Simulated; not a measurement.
# PdSc3N, PBE: a self-consistent calculation at fixed positions

Program: an electronic-structure code (development build), plane waves with its own PAW datasets. The cell is a known structure type with other elements put in, then strained and with its atoms displaced. It was generated, and needn't be a real material.

## Input

Lengths are in Å, energies in eV and positions fractional. Keys for the starting density, mixing and convergence are left out.

```yaml
crystal:
  lattice:
    - [4.446409, 0.00444, 0.017299]
    - [0.00444, 4.431125, -0.001161]
    - [0.017299, -0.001161, 4.424495]
  atoms:
    - { symbol: Pd, position: [0.004292, 0.011744, 0.993634] }
    - { symbol: Sc, position: [0.99777, 0.485709, 0.492098] }
    - { symbol: Sc, position: [0.50509, 0.001564, 0.502128] }
    - { symbol: Sc, position: [0.507675, 0.498629, 0.011922] }
    - { symbol: "N", position: [0.509063, 0.488654, 0.494825] }
kpoints:
  mp_grid: { grid: [4, 4, 4], shift: [0.0, 0.5, 0.5] }
magnetization:
  spin_polarized: false
scf:
  occupations: { method: fermi_dirac }
  lower_state_search: "off"
hamiltonian:
  pseudopotentials: { kind: paw }
  xc: pbe
basis:
  ecutwfc: 420
```

## Result

- Free energy: -13769.6933 eV per cell, -2753.9387 eV per atom (its zero depends on the PAW datasets)
- Energy extrapolated to zero smearing: -13769.5918 eV per cell
- Valence electrons: 56
- k-points at the start of the run: 32
- Spin: not polarised

Electrons near each atom are the smooth valence density's integral over a sphere (radii in Å: Pd 1.40, Sc 1.40, N 1.02). The spheres may overlap, only waves up to 11 Å⁻¹ are summed, and the values aren't ionic charges.

| Atom | Electrons |
|---|---|
| Pd 1 | 17.17 |
| Sc 2 | 9.65 |
| Sc 3 | 9.65 |
| Sc 4 | 9.66 |
| N 5 | 4.96 |

Long-wave Fourier components of the smooth valence density, as its integral over the cell times exp(-iG·r), in electrons:

| h k l | d, Å | Re | Im |
|---|---|---|---|
| 1 0 0 | 4.446 | 2.24 | 0.63 |
| 0 1 0 | 4.431 | 2.23 | -2.30 |
| 0 0 1 | 4.424 | 2.21 | -0.47 |
| 1 0 1 | 3.148 | 9.17 | 0.17 |
| 1 1 0 | 3.142 | 9.09 | -1.83 |
| 1 -1 0 | 3.135 | 9.06 | 0.36 |
| 0 1 -1 | 3.132 | 9.02 | -1.54 |
| 0 1 1 | 3.130 | 9.01 | 1.47 |
| 1 0 -1 | 3.124 | 9.04 | -1.21 |
| 1 1 1 | 2.568 | 23.2 | -0.85 |
| 1 -1 1 | 2.565 | 23.3 | 0.11 |
| 1 1 -1 | 2.555 | 23.1 | -1.00 |
| 1 -1 -1 | 2.551 | 23.2 | -0.05 |
| 2 0 0 | 2.223 | 25.0 | -1.38 |

This state isn't known to be the ground state.
